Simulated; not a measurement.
# Se6Sn2Tl4, PBE: a self-consistent calculation at fixed positions

Program: an electronic-structure code (development build), plane waves with its own PAW datasets. The cell is a known structure type with other elements put in, then strained and with its atoms displaced. It was generated, and needn't be a real material.

## Input

Lengths are in Å, energies in eV and positions fractional. Keys for the starting density, mixing and convergence are left out.

```yaml
crystal:
  lattice:
    - [3.818022, 6.595829, 0.000478]
    - [3.816429, -6.594908, 0.001808]
    - [2.499487, 0.001026, -7.185531]
  atoms:
    - { symbol: Se, position: [0.779334, 0.247889, 0.001565] }
    - { symbol: Se, position: [0.24572, 0.7621, 0.53309] }
    - { symbol: Sn, position: [0.444867, 0.287399, 0.89613] }
    - { symbol: Sn, position: [0.270332, 0.473172, 0.390094] }
    - { symbol: Se, position: [0.0586, 0.89145, 0.993358] }
    - { symbol: Se, position: [0.908288, 0.043765, 0.509729] }
    - { symbol: Tl, position: [0.77864, 0.969, 0.884937] }
    - { symbol: Tl, position: [0.949513, 0.776762, 0.380816] }
    - { symbol: Tl, position: [0.616671, 0.100685, 0.389958] }
    - { symbol: Tl, position: [0.136777, 0.645253, 0.871069] }
    - { symbol: Se, position: [0.427247, 0.587817, 0.998071] }
    - { symbol: Se, position: [0.58567, 0.409624, 0.520234] }
kpoints:
  mp_grid: { grid: [3, 3, 3], shift: [0.5, 0.5, 0.5] }
magnetization:
  spin_polarized: false
scf:
  occupations: { method: fermi_dirac }
  lower_state_search: "off"
hamiltonian:
  pseudopotentials: { kind: paw }
  xc: pbe
basis:
  ecutwfc: 420
```

## Result

- Free energy: -90637.8763 eV per cell, -7553.1564 eV per atom (its zero depends on the PAW datasets)
- Energy extrapolated to zero smearing: -90637.7745 eV per cell
- Valence electrons: 176
- k-points at the start of the run: 14
- Spin: not polarised

Electrons near each atom are the smooth valence density's integral over a sphere (radii in Å: Se 1.40, Sn 1.40, Tl 1.40). The spheres may overlap, only waves up to 11 Å⁻¹ are summed, and the values aren't ionic charges.

| Atom | Electrons |
|---|---|
| Se 1 | 15.11 |
| Se 2 | 15.24 |
| Sn 3 | 12.17 |
| Sn 4 | 12.10 |
| Se 5 | 15.11 |
| Se 6 | 15.09 |
| Tl 7 | 11.44 |
| Tl 8 | 11.41 |
| Tl 9 | 11.37 |
| Tl 10 | 11.49 |
| Se 11 | 15.10 |
| Se 12 | 15.02 |

Long-wave Fourier components of the smooth valence density, as its integral over the cell times exp(-iG·r), in electrons:

| h k l | d, Å | Re | Im |
|---|---|---|---|
| 0 0 1 | 7.186 | -0.03 | 6.89 |
| 1 -1 0 | 6.595 | -0.30 | 1.43 |
| 1 0 0 | 6.328 | 1.88 | 0.81 |
| 0 1 0 | 6.327 | 2.08 | 6.37 |
| 1 0 1 | 5.620 | 2.99 | 0.01 |
| 0 1 1 | 5.618 | -2.64 | -2.19 |
| 1 -1 1 | 4.860 | 4.06 | 1.52 |
| 1 -1 -1 | 4.859 | -1.44 | 3.40 |
| 0 1 -1 | 4.188 | -0.54 | -3.91 |
| 1 0 -1 | 4.188 | -2.09 | 3.15 |
| 1 1 1 | 3.754 | 2.32 | 4.89 |
| 2 -1 0 | 3.754 | -3.17 | 1.02 |
| 1 -2 0 | 3.754 | -2.67 | 1.90 |
| 1 1 0 | 3.606 | 68.6 | 54.8 |

This state isn't known to be the ground state.
